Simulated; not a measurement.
# Lu2B2Au2, a composed functional: a self-consistent calculation at fixed positions

Program: an electronic-structure code (development build), plane waves with its own PAW datasets. The cell is a known structure type with other elements put in, at an estimated volume. It was generated, and needn't be a real material.

## Input

Lengths are in Å, energies in eV and positions fractional. Keys for the starting density, mixing and convergence are left out.

```yaml
crystal:
  lattice:
    - [2.011959, 3.484815, 0.0]
    - [-2.011959, 3.484815, 0.0]
    - [0.0, 0.0, 6.743622]
  atoms:
    - { symbol: Lu, position: [0.0, 0.0, 0.0] }
    - { symbol: Lu, position: [0.0, 0.0, 0.5] }
    - { symbol: B, position: [0.3333, 0.3334, 0.295] }
    - { symbol: B, position: [0.3334, 0.3333, 0.705] }
    - { symbol: Au, position: [0.6667, 0.6666, 0.222] }
    - { symbol: Au, position: [0.6666, 0.6667, 0.778] }
kpoints:
  mp_grid: { grid: [5, 5, 3], shift: [0.0, 0.0, 0.5] }
magnetization:
  spin_polarized: false
scf:
  occupations: { method: fermi_dirac }
  lower_state_search: "off"
hamiltonian:
  pseudopotentials: { kind: paw }
  xc: { exchange: r2scan, correlation: pbesol }
basis:
  ecutwfc: 500
```

## Result

- Free energy: -56181.6954 eV per cell, -9363.6159 eV per atom (its zero depends on the PAW datasets)
- Energy extrapolated to zero smearing: -56181.6537 eV per cell
- Valence electrons: 94
- k-points at the start of the run: 24
- Spin: not polarised

Electrons near each atom are the smooth valence density's integral over a sphere (radii in Å: Lu 1.40, B 1.15, Au 1.40). The spheres may overlap, only waves up to 11 Å⁻¹ are summed, and the values aren't ionic charges.

| Atom | Electrons |
|---|---|
| Lu 1 | 23.07 |
| Lu 2 | 22.95 |
| B 3 | 2.60 |
| B 4 | 2.60 |
| Au 5 | 18.22 |
| Au 6 | 18.22 |

Long-wave Fourier components of the smooth valence density, as its integral over the cell times exp(-iG·r), in electrons:

| h k l | d, Å | Re | Im |
|---|---|---|---|
| 0 0 1 | 6.744 | 4.52 | 0.00 |
| 0 1 0 | 3.485 | 22.4 | 19.9 |
| 1 0 0 | 3.485 | 22.4 | 19.9 |
| 1 1 0 | 3.485 | 22.4 | -19.9 |
| 0 0 2 | 3.372 | 9.73 | 0.00 |
| 0 1 1 | 3.096 | -1.68 | 4.43 |
| 0 1 -1 | 3.096 | -1.68 | 4.41 |
| 1 0 1 | 3.096 | -1.68 | 4.41 |
| 1 0 -1 | 3.096 | -1.68 | 4.43 |
| 1 1 1 | 3.096 | -1.68 | -4.42 |
| 1 1 -1 | 3.096 | -1.68 | -4.42 |
| 0 1 2 | 2.423 | 39.2 | -13.9 |
| 0 1 -2 | 2.423 | 39.2 | -13.9 |
| 1 0 2 | 2.423 | 39.2 | -13.9 |

This state isn't known to be the ground state.
